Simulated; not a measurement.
# Cl8Ag2Au2, PBE: a self-consistent calculation at fixed positions

Program: an electronic-structure code (development build), plane waves with its own PAW datasets. The cell is strained, with displaced atoms. It was generated, and needn't be a real material.

## Input

Lengths are in Å, energies in eV and positions fractional. Keys for the starting density, mixing and convergence are left out.

```yaml
crystal:
  lattice:
    - [0.036812, 4.162659, -0.00248]
    - [3.190315, -2.057066, 5.606249]
    - [10.538849, 2.175761, -5.56525]
  atoms:
    - { symbol: Cl, position: [0.29803, 0.13408, 0.147836] }
    - { symbol: Cl, position: [0.82283, 0.371543, 0.351206] }
    - { symbol: Cl, position: [0.68679, 0.865041, 0.855946] }
    - { symbol: Cl, position: [0.183111, 0.630819, 0.650619] }
    - { symbol: Cl, position: [0.248673, 0.327423, 0.913417] }
    - { symbol: Cl, position: [0.319701, 0.171695, 0.590279] }
    - { symbol: Cl, position: [0.772804, 0.67127, 0.087562] }
    - { symbol: Cl, position: [0.679966, 0.821605, 0.410296] }
    - { symbol: Ag, position: [0.732177, 0.243269, 0.755824] }
    - { symbol: Ag, position: [0.254815, 0.746528, 0.254863] }
    - { symbol: Au, position: [0.993847, 0.99493, 0.007986] }
    - { symbol: Au, position: [0.518523, 0.511776, 0.496321] }
kpoints:
  mp_grid: { grid: [5, 3, 2], shift: [0.5, 0.0, 0.0] }
magnetization:
  spin_polarized: false
scf:
  occupations: { method: fermi_dirac }
  lower_state_search: "off"
hamiltonian:
  pseudopotentials: { kind: paw }
  xc: pbe
basis:
  ecutwfc: 420
```

## Result

- Free energy: -50119.9318 eV per cell, -4176.6610 eV per atom (its zero depends on the PAW datasets)
- Energy extrapolated to zero smearing: -50119.9226 eV per cell
- Valence electrons: 132
- k-points at the start of the run: 16
- Spin: not polarised

Electrons near each atom are the smooth valence density's integral over a sphere (radii in Å: Cl 1.28, Ag 1.40, Au 1.40). The spheres may overlap, only waves up to 11 Å⁻¹ are summed, and the values aren't ionic charges.

| Atom | Electrons |
|---|---|
| Cl 1 | 6.18 |
| Cl 2 | 6.18 |
| Cl 3 | 6.12 |
| Cl 4 | 6.14 |
| Cl 5 | 6.16 |
| Cl 6 | 6.13 |
| Cl 7 | 6.21 |
| Cl 8 | 6.26 |
| Ag 9 | 17.78 |
| Ag 10 | 17.79 |
| Au 11 | 17.87 |
| Au 12 | 17.91 |

Long-wave Fourier components of the smooth valence density, as its integral over the cell times exp(-iG·r), in electrons:

| h k l | d, Å | Re | Im |
|---|---|---|---|
| 0 0 1 | 11.893 | 0.48 | -1.38 |
| 0 1 0 | 6.455 | -0.09 | 1.95 |
| 0 0 2 | 5.947 | 2.94 | 1.42 |
| 0 1 1 | 5.754 | 63.5 | -1.08 |
| 0 1 -1 | 5.595 | 2.04 | -2.57 |
| 0 1 2 | 4.448 | -0.53 | -0.74 |
| 0 1 -2 | 4.303 | 0.14 | 3.90 |
| 0 0 3 | 3.965 | 0.36 | -2.86 |
| 1 0 1 | 3.932 | 7.23 | -2.49 |
| 1 -1 1 | 3.903 | 3.89 | -0.82 |
| 1 0 0 | 3.900 | -4.41 | 1.75 |
| 1 -1 0 | 3.897 | 7.43 | -1.13 |
| 1 0 2 | 3.586 | -14.4 | -0.42 |
| 1 -1 2 | 3.545 | 46.2 | -2.94 |

This state isn't known to be the ground state.
